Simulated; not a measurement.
# Bi2As2O8, a composed functional: a self-consistent calculation at fixed positions

Program: an electronic-structure code (development build), plane waves with its own PAW datasets. The cell matches entry 9007425 of the Crystallography Open Database, at 1.014 times its volume per atom.

## Input

Lengths are in Å, energies in eV and positions fractional. Keys for the starting density, mixing and convergence are left out.

```yaml
crystal:
  lattice:
    - [0.0, 5.104214, 0.0]
    - [5.104214, 0.0, 0.0]
    - [2.552107, 2.552107, -5.877884]
  atoms:
    - { symbol: Bi, position: [0.5, 0.5, 0.0] }
    - { symbol: Bi, position: [0.25, 0.75, 0.5] }
    - { symbol: As, position: [0.0, 0.0, 0.0] }
    - { symbol: As, position: [0.75, 0.25, 0.5] }
    - { symbol: O, position: [0.229, 0.293, 0.84] }
    - { symbol: O, position: [0.043, 0.181, 0.34] }
    - { symbol: O, position: [0.931, 0.867, 0.84] }
    - { symbol: O, position: [0.617, 0.479, 0.34] }
    - { symbol: O, position: [0.521, 0.957, 0.66] }
    - { symbol: O, position: [0.707, 0.069, 0.16] }
    - { symbol: O, position: [0.819, 0.383, 0.66] }
    - { symbol: O, position: [0.133, 0.771, 0.16] }
kpoints:
  mp_grid: { grid: [4, 4, 3], shift: [0.0, 0.0, 0.5] }
magnetization:
  spin_polarized: false
scf:
  occupations: { method: fermi_dirac }
  lower_state_search: "off"
hamiltonian:
  pseudopotentials: { kind: paw }
  xc: { exchange: r2scan, correlation: pbe }
basis:
  ecutwfc: 500
```

## Result

- Free energy: -39090.8630 eV per cell, -3257.5719 eV per atom (its zero depends on the PAW datasets)
- Energy extrapolated to zero smearing: -39090.8630 eV per cell
- Valence electrons: 108
- k-points at the start of the run: 26
- Spin: not polarised

Electrons near each atom are the smooth valence density's integral over a sphere (radii in Å: Bi 1.40, As 1.40, O 0.95). The spheres may overlap, only waves up to 11 Å⁻¹ are summed, and the values aren't ionic charges.

| Atom | Electrons |
|---|---|
| Bi 1 | 12.33 |
| Bi 2 | 12.33 |
| As 3 | 17.77 |
| As 4 | 17.77 |
| O 5 | 5.90 |
| O 6 | 5.90 |
| O 7 | 5.90 |
| O 8 | 5.90 |
| O 9 | 5.90 |
| O 10 | 5.90 |
| O 11 | 5.90 |
| O 12 | 5.90 |

Long-wave Fourier components of the smooth valence density, as its integral over the cell times exp(-iG·r), in electrons:

| h k l | d, Å | Re | Im |
|---|---|---|---|
| 0 1 0 | 4.682 | 7.19 | -7.19 |
| 0 1 1 | 4.682 | 7.19 | 7.19 |
| 1 0 0 | 4.682 | 7.19 | 7.19 |
| 1 0 1 | 4.682 | 7.19 | -7.19 |
| 0 1 2 | 3.108 | 5.69 | -5.69 |
| 0 1 -1 | 3.108 | 5.69 | 5.69 |
| 1 0 2 | 3.108 | 5.69 | 5.69 |
| 1 0 -1 | 3.108 | 5.69 | -5.69 |
| 1 1 0 | 3.076 | 38.4 | 0.00 |
| 1 1 2 | 3.076 | 38.4 | 0.00 |
| 1 -1 1 | 3.076 | 38.4 | 0.00 |
| 1 -1 -1 | 3.076 | 38.4 | 0.00 |
| 0 0 2 | 2.939 | 19.4 | 0.00 |
| 0 2 1 | 2.552 | 11.4 | 0.00 |

This state isn't known to be the ground state.
